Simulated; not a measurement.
# PrTaBa2O6, PBE +U: a self-consistent calculation at fixed positions

Program: an electronic-structure code (development build), plane waves with its own PAW datasets. The cell is a known structure type with other elements put in, at an estimated volume. It was generated, and needn't be a real material.

## Input

Lengths are in Å, energies in eV and positions fractional. Keys for the starting density, mixing and convergence are left out.

```yaml
crystal:
  lattice:
    - [0.0, 4.36375553, 4.36375553]
    - [4.36375553, 0.0, 4.36375553]
    - [4.36375553, 4.36375553, 0.0]
  atoms:
    - { symbol: Pr, position: [0.0, 0.0, 0.0], spin: 2.0 }
    - { symbol: Ta, position: [0.5, 0.5, 0.5] }
    - { symbol: Ba, position: [0.25, 0.25, 0.25] }
    - { symbol: Ba, position: [0.75, 0.75, 0.75] }
    - { symbol: O, position: [0.728014606, 0.271985394, 0.271985394] }
    - { symbol: O, position: [0.271985394, 0.728014606, 0.728014606] }
    - { symbol: O, position: [0.271985394, 0.728014606, 0.271985394] }
    - { symbol: O, position: [0.728014606, 0.271985394, 0.728014606] }
    - { symbol: O, position: [0.271985394, 0.271985394, 0.728014606] }
    - { symbol: O, position: [0.728014606, 0.728014606, 0.271985394] }
kpoints:
  mp_grid: { grid: [4, 4, 4], shift: [0.0, 0.0, 0.0] }
magnetization:
  spin_polarized: true
scf:
  occupations: { method: gaussian, width: 0.022 }
hamiltonian:
  pseudopotentials: { kind: paw }
  xc: pbe
  hubbard:
    sites: [{ species: Pr, l: f, u_eff: 5.37 }]
    projectors: all-electron-ortho-atomic
basis:
  ecutwfc: 420
```

## Result

- Free energy: -32185.3557 eV per cell, -3218.5356 eV per atom (its zero depends on the PAW datasets)
- Energy extrapolated to zero smearing: -32185.3557 eV per cell
- Valence electrons: 82
- k-points at the start of the run: 36 (the crystal's symmetry wasn't imposed)
- Spin: collinear
- Total spin moment of the cell: about 2.0 μB

Electrons near each atom are the smooth valence density's integral over a sphere (radii in Å: Pr 1.40, Ta 1.40, Ba 1.40, O 0.95). The spheres may overlap, only waves up to 11 Å⁻¹ are summed, and the values aren't ionic charges. The spin moments are the program's own, from other spheres that don't overlap.

| Atom | Electrons | Spin moment, μB |
|---|---|---|
| Pr 1 | 10.49 | 1.88 |
| Ta 2 | 11.91 | 0.00 |
| Ba 3 | 7.31 | 0.00 |
| Ba 4 | 7.31 | 0.00 |
| O 5 | 5.70 | -0.01 |
| O 6 | 5.70 | -0.01 |
| O 7 | 5.70 | -0.01 |
| O 8 | 5.70 | -0.01 |
| O 9 | 5.70 | -0.01 |
| O 10 | 5.70 | -0.01 |

Eigenvalues of the Hubbard occupation matrices (spin up; spin down):

- Pr 1 4f: 0.01 0.01 0.02 0.03 0.03 0.99 0.99; 0.00 0.01 0.01 0.01 0.03 0.03 0.03

Long-wave Fourier components of the smooth valence density, as its integral over the cell times exp(-iG·r), in electrons:

| h k l | d, Å | Re | Im |
|---|---|---|---|
| 0 0 1 | 5.039 | -5.05 | 0.00 |
| 0 1 0 | 5.039 | -5.05 | 0.00 |
| 1 0 0 | 5.039 | -5.05 | 0.00 |
| 1 1 1 | 5.039 | -5.05 | 0.00 |
| 0 1 1 | 4.364 | 17.0 | 0.00 |
| 1 0 1 | 4.364 | 17.0 | 0.00 |
| 1 1 0 | 4.364 | 17.0 | 0.00 |
| 0 1 -1 | 3.086 | 11.0 | 0.00 |
| 1 0 -1 | 3.086 | 11.0 | 0.00 |
| 1 1 2 | 3.086 | 11.1 | 0.00 |
| 1 2 1 | 3.086 | 11.1 | 0.00 |
| 1 -1 0 | 3.086 | 11.0 | 0.00 |
| 2 1 1 | 3.086 | 11.1 | 0.00 |
| 0 1 2 | 2.631 | 0.21 | 0.00 |

This state isn't known to be the ground state. An open f shell has many self-consistent states, and a run often ends in a higher one.
